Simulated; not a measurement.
# Y8Na8O16, a composed functional: a self-consistent calculation at fixed positions

Program: an electronic-structure code (development build), plane waves with its own PAW datasets. The cell is a slab in vacuum. It was generated, and needn't be a real material.

## Input

Lengths are in Å, energies in eV and positions fractional. Keys for the starting density, mixing and convergence are left out.

```yaml
crystal:
  lattice:
    - [6.077555, 0.0, 0.0]
    - [-1.735163, 6.985349, 0.0]
    - [0.0, 0.0, 26.29264939]
  atoms:
    - { symbol: "Y", position: [0.088459, 0.639739, 0.32328427] }
    - { symbol: "Y", position: [0.564746, 0.965071, 0.51214129] }
    - { symbol: "Y", position: [0.254089, 0.584765, 0.44149423] }
    - { symbol: "Y", position: [0.733139, 0.907772, 0.6308237] }
    - { symbol: Na, position: [0.691083, 0.368336, 0.46406725] }
    - { symbol: Na, position: [0.161759, 0.695066, 0.65470911] }
    - { symbol: Na, position: [0.135595, 0.174867, 0.49010842] }
    - { symbol: Na, position: [0.601758, 0.486802, 0.67607266] }
    - { symbol: "Y", position: [0.94813, 0.195113, 0.37452185] }
    - { symbol: "Y", position: [0.427708, 0.507877, 0.56247608] }
    - { symbol: "Y", position: [0.400262, 0.039897, 0.39274466] }
    - { symbol: "Y", position: [0.869885, 0.35625, 0.58144004] }
    - { symbol: O, position: [0.420329, 0.72549, 0.37064341] }
    - { symbol: O, position: [0.892494, 0.038236, 0.56173976] }
    - { symbol: O, position: [0.236078, 0.879808, 0.4661719] }
    - { symbol: O, position: [0.703696, 0.196728, 0.65432644] }
    - { symbol: O, position: [0.931354, 0.51259, 0.39495913] }
    - { symbol: O, position: [0.413206, 0.828613, 0.58269164] }
    - { symbol: O, position: [0.587048, 0.669966, 0.4909145] }
    - { symbol: O, position: [0.064229, 0.986671, 0.67671573] }
    - { symbol: Na, position: [0.817342, 0.793154, 0.41944478] }
    - { symbol: Na, position: [0.292215, 0.11789, 0.60721321] }
    - { symbol: Na, position: [0.529912, 0.440045, 0.34824031] }
    - { symbol: Na, position: [0.002801, 0.745665, 0.53832613] }
    - { symbol: O, position: [0.293474, 0.296318, 0.4152417] }
    - { symbol: O, position: [0.773128, 0.610273, 0.60279669] }
    - { symbol: O, position: [0.621866, 0.150207, 0.32907465] }
    - { symbol: O, position: [0.08677, 0.46466, 0.51854227] }
    - { symbol: O, position: [0.05175, 0.940183, 0.35190669] }
    - { symbol: O, position: [0.528689, 0.255411, 0.53943406] }
    - { symbol: O, position: [0.73677, 0.085687, 0.43890538] }
    - { symbol: O, position: [0.20293, 0.39787, 0.62759869] }
kpoints:
  mp_grid: { grid: [3, 3, 1], shift: [0.0, 0.5, 0.0] }
magnetization:
  spin_polarized: false
scf:
  occupations: { method: fermi_dirac, width: 0.0494 }
  lower_state_search: "off"
hamiltonian:
  pseudopotentials: { kind: paw }
  xc:
    exchange: { pbe: { weight: 1.0, kappa: 1.178, mu: 0.2751 } }
    correlation: pbe
efield:
  axis: 3
  dipole_correction: true
  amplitude: -0.046
basis:
  ecutwfc: 420
```

## Result

- Free energy: -52276.0885 eV per cell, -1633.6278 eV per atom (its zero depends on the PAW datasets)
- Energy extrapolated to zero smearing: -52276.0286 eV per cell
- Valence electrons: 256
- k-points at the start of the run: 5
- Spin: not polarised

Electrons near each atom are the smooth valence density's integral over a sphere (radii in Å: Y 1.40, Na 1.40, O 0.95). The spheres may overlap, only waves up to 11 Å⁻¹ are summed, and the values aren't ionic charges.

| Atom | Electrons |
|---|---|
| Y 1 | 8.85 |
| Y 2 | 9.17 |
| Y 3 | 9.13 |
| Y 4 | 9.12 |
| Na 5 | 8.53 |
| Na 6 | 8.35 |
| Na 7 | 8.50 |
| Na 8 | 8.31 |
| Y 9 | 9.16 |
| Y 10 | 9.20 |
| Y 11 | 9.16 |
| Y 12 | 9.22 |
| O 13 | 5.66 |
| O 14 | 5.71 |
| O 15 | 5.71 |
| O 16 | 5.58 |
| O 17 | 5.71 |
| O 18 | 5.72 |
| O 19 | 5.71 |
| O 20 | 5.46 |
| Na 21 | 8.46 |
| Na 22 | 8.47 |
| Na 23 | 8.42 |
| Na 24 | 8.50 |
| O 25 | 5.76 |
| O 26 | 5.77 |
| O 27 | 5.62 |
| O 28 | 5.76 |
| O 29 | 5.68 |
| O 30 | 5.77 |
| O 31 | 5.76 |
| O 32 | 5.65 |

Long-wave Fourier components of the smooth valence density, as its integral over the cell times exp(-iG·r), in electrons:

| h k l | d, Å | Re | Im |
|---|---|---|---|
| 0 0 1 | 26.293 | -200 | -0.19 |
| 0 0 2 | 13.146 | 74.5 | -0.32 |
| 0 0 3 | 8.764 | 28.4 | 1.13 |
| 0 1 0 | 6.985 | -3.75 | -2.30 |
| 0 1 1 | 6.751 | 0.49 | 1.89 |
| 0 1 -1 | 6.751 | 3.56 | 3.30 |
| 0 0 4 | 6.573 | -53.7 | -2.02 |
| 0 1 2 | 6.169 | 3.11 | 0.26 |
| 0 1 -2 | 6.169 | -1.34 | -5.22 |
| 1 0 0 | 5.898 | -0.89 | 0.71 |
| 1 0 1 | 5.755 | -3.31 | -0.82 |
| 1 0 -1 | 5.755 | 8.25 | 0.62 |
| 0 1 3 | 5.463 | -2.36 | -4.17 |
| 0 1 -3 | 5.463 | 0.04 | 5.31 |

This state isn't known to be the ground state.
